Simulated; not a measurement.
# In3F2, r2SCAN: a self-consistent calculation at fixed positions

Program: an electronic-structure code (development build), plane waves with its own PAW datasets. The cell is a known structure type with other elements put in, at an estimated volume. It was generated, and needn't be a real material.

## Input

Lengths are in Å, energies in eV and positions fractional. Keys for the starting density, mixing and convergence are left out.

```yaml
crystal:
  lattice:
    - [0.759427, -1.695337, -3.122431]
    - [0.0, 1.857657, -3.122431]
    - [7.931666, 1.695337, 3.122431]
  atoms:
    - { symbol: In, position: [0.0, 0.0, 0.0] }
    - { symbol: In, position: [0.792, 0.792, 0.376] }
    - { symbol: In, position: [0.208, 0.208, 0.624] }
    - { symbol: F, position: [0.399, 0.399, 0.197] }
    - { symbol: F, position: [0.601, 0.601, 0.803] }
kpoints:
  mp_grid: { grid: [6, 6, 2], shift: [0.0, 0.0, 0.0] }
magnetization:
  spin_polarized: false
scf:
  occupations: { method: fermi_dirac, width: 0.0276 }
  lower_state_search: "off"
hamiltonian:
  pseudopotentials: { kind: paw }
  xc: r2scan
basis:
  ecutwfc: 500
```

## Result

- Free energy: -18454.7653 eV per cell, -3690.9531 eV per atom (its zero depends on the PAW datasets)
- Energy extrapolated to zero smearing: -18454.7627 eV per cell
- Valence electrons: 53
- k-points at the start of the run: 26
- Spin: not polarised

Electrons near each atom are the smooth valence density's integral over a sphere (radii in Å: In 1.40, F 0.96). The spheres may overlap, only waves up to 11 Å⁻¹ are summed, and the values aren't ionic charges.

| Atom | Electrons |
|---|---|
| In 1 | 11.28 |
| In 2 | 11.36 |
| In 3 | 11.36 |
| F 4 | 6.68 |
| F 5 | 6.68 |

Long-wave Fourier components of the smooth valence density, as its integral over the cell times exp(-iG·r), in electrons:

| h k l | d, Å | Re | Im |
|---|---|---|---|
| 0 0 1 | 8.434 | -0.63 | 0.00 |
| 0 0 2 | 4.217 | 0.15 | 0.00 |
| 0 1 0 | 3.122 | 2.89 | 0.00 |
| 1 0 0 | 3.122 | 2.89 | 0.00 |
| 1 1 -1 | 3.122 | 2.88 | 0.00 |
| 0 1 -1 | 3.054 | -2.22 | 0.00 |
| 1 0 -1 | 3.054 | -2.22 | 0.00 |
| 1 1 0 | 3.054 | -2.22 | 0.00 |
| 0 1 1 | 2.817 | 5.31 | 0.00 |
| 1 0 1 | 2.817 | 5.31 | 0.00 |
| 1 1 -2 | 2.817 | 5.32 | 0.00 |
| 0 0 3 | 2.811 | 7.98 | 0.00 |
| 1 0 -2 | 2.672 | 30.2 | 0.00 |
| 0 1 -2 | 2.672 | 30.2 | 0.00 |

This state isn't known to be the ground state.
